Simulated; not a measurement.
# MnSb, a composed functional: a self-consistent calculation at fixed positions

Program: an electronic-structure code (development build), plane waves with its own PAW datasets. The cell is a known structure type with other elements put in, at an estimated volume. It was generated, and needn't be a real material.

## Input

Lengths are in Å, energies in eV and positions fractional. Keys for the starting density, mixing and convergence are left out.

```yaml
crystal:
  lattice:
    - [3.384581, 0.0, 0.0]
    - [0.0, 3.384581, 0.0]
    - [0.0, 0.0, 2.794472]
  atoms:
    - { symbol: Mn, position: [0.0, 0.0, 0.0] }
    - { symbol: Sb, position: [0.5, 0.5, 0.5] }
kpoints:
  mp_grid: { grid: [5, 5, 6], shift: [0.5, 0.5, 0.0] }
magnetization:
  spin_polarized: false
scf:
  occupations: { method: fermi_dirac }
  lower_state_search: "off"
hamiltonian:
  pseudopotentials: { kind: paw }
  xc: { exchange: r2scan, correlation: pbe }
basis:
  ecutwfc: 500
```

## Result

- Free energy: -10400.2867 eV per cell, -5200.1433 eV per atom (its zero depends on the PAW datasets)
- Energy extrapolated to zero smearing: -10400.2426 eV per cell
- Valence electrons: 30
- k-points at the start of the run: 24
- Spin: not polarised

Electrons near each atom are the smooth valence density's integral over a sphere (radii in Å: Mn 1.40, Sb 1.40). The spheres may overlap, only waves up to 11 Å⁻¹ are summed, and the values aren't ionic charges.

| Atom | Electrons |
|---|---|
| Mn 1 | 14.63 |
| Sb 2 | 13.35 |

Long-wave Fourier components of the smooth valence density, as its integral over the cell times exp(-iG·r), in electrons:

| h k l | d, Å | Re | Im |
|---|---|---|---|
| 0 1 0 | 3.385 | 1.51 | 0.00 |
| 1 0 0 | 3.385 | 1.51 | 0.00 |
| 0 0 1 | 2.795 | 1.55 | 0.00 |
| 1 1 0 | 2.393 | 16.0 | 0.00 |
| 1 -1 0 | 2.393 | 16.0 | 0.00 |
| 0 1 1 | 2.155 | 14.4 | 0.00 |
| 0 1 -1 | 2.155 | 14.4 | 0.00 |
| 1 0 1 | 2.155 | 14.4 | 0.00 |
| 1 0 -1 | 2.155 | 14.4 | 0.00 |
| 1 1 1 | 1.818 | 1.54 | 0.00 |
| 1 1 -1 | 1.818 | 1.54 | 0.00 |
| 1 -1 1 | 1.818 | 1.54 | 0.00 |
| 1 -1 -1 | 1.818 | 1.54 | 0.00 |
| 0 2 0 | 1.692 | 10.9 | 0.00 |

This state isn't known to be the ground state.
